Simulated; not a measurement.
# In5Se8Bi, a composed functional: a self-consistent calculation at fixed positions

Program: an electronic-structure code (development build), plane waves with its own PAW datasets. The cell is a known structure type with other elements put in, at an estimated volume. It was generated, and needn't be a real material.

## Input

Lengths are in Å, energies in eV and positions fractional. Keys for the starting density, mixing and convergence are left out.

```yaml
crystal:
  lattice:
    - [0.0, 3.715198, 0.0]
    - [9.837943, -1.857599, 0.0]
    - [2.313959, 0.0, -9.260123]
  atoms:
    - { symbol: In, position: [0.5, 0.0, 0.5] }
    - { symbol: Se, position: [0.2583, 0.5166, 0.6582] }
    - { symbol: Se, position: [0.7417, 0.4834, 0.3418] }
    - { symbol: Se, position: [0.5849, 0.1698, 0.6849] }
    - { symbol: Se, position: [0.4151, 0.8302, 0.3151] }
    - { symbol: In, position: [0.149, 0.298, 0.5045] }
    - { symbol: In, position: [0.851, 0.702, 0.4955] }
    - { symbol: Bi, position: [0.0, 0.0, 0.0] }
    - { symbol: Se, position: [0.6595, 0.319, 0.9979] }
    - { symbol: Se, position: [0.3405, 0.681, 0.0021] }
    - { symbol: In, position: [0.79, 0.58, 0.8521] }
    - { symbol: In, position: [0.21, 0.42, 0.1479] }
    - { symbol: Se, position: [0.9278, 0.8556, 0.6822] }
    - { symbol: Se, position: [0.0722, 0.1444, 0.3178] }
kpoints:
  mp_grid: { grid: [5, 2, 2], shift: [0.5, 0.5, 0.0] }
magnetization:
  spin_polarized: false
scf:
  occupations: { method: fermi_dirac, width: 0.0448 }
  lower_state_search: "off"
hamiltonian:
  pseudopotentials: { kind: paw }
  xc: { exchange: { b88: 0.61, pbe: 0.39 }, correlation: lda }
basis:
  ecutwfc: 420
```

## Result

- Free energy: -84964.3936 eV per cell, -6068.8853 eV per atom (its zero depends on the PAW datasets)
- Energy extrapolated to zero smearing: -84964.3790 eV per cell
- Valence electrons: 208
- k-points at the start of the run: 10
- Spin: not polarised

Electrons near each atom are the smooth valence density's integral over a sphere (radii in Å: In 1.40, Se 1.40, Bi 1.40). The spheres may overlap, only waves up to 11 Å⁻¹ are summed, and the values aren't ionic charges.

| Atom | Electrons |
|---|---|
| In 1 | 11.54 |
| Se 2 | 15.15 |
| Se 3 | 15.15 |
| Se 4 | 15.09 |
| Se 5 | 15.09 |
| In 6 | 11.52 |
| In 7 | 11.52 |
| Bi 8 | 12.58 |
| Se 9 | 15.09 |
| Se 10 | 15.09 |
| In 11 | 11.51 |
| In 12 | 11.51 |
| Se 13 | 15.18 |
| Se 14 | 15.18 |

Long-wave Fourier components of the smooth valence density, as its integral over the cell times exp(-iG·r), in electrons:

| h k l | d, Å | Re | Im |
|---|---|---|---|
| 0 1 0 | 9.544 | -12.2 | 0.00 |
| 0 0 1 | 9.260 | -18.9 | 0.00 |
| 0 1 1 | 7.635 | -21.5 | 0.00 |
| 0 1 -1 | 5.963 | -5.43 | 0.00 |
| 0 2 0 | 4.772 | 3.38 | 0.00 |
| 0 2 1 | 4.735 | 15.4 | 0.00 |
| 0 0 2 | 4.630 | 15.1 | 0.00 |
| 0 1 2 | 4.630 | -8.51 | 0.00 |
| 0 2 -1 | 3.877 | -13.6 | 0.00 |
| 0 1 -2 | 3.818 | 6.54 | 0.00 |
| 0 2 2 | 3.818 | 0.98 | 0.00 |
| 1 0 0 | 3.647 | 1.62 | 0.00 |
| 1 -1 0 | 3.647 | 1.62 | 0.00 |
| 1 0 1 | 3.448 | -16.5 | 0.00 |

This state isn't known to be the ground state.
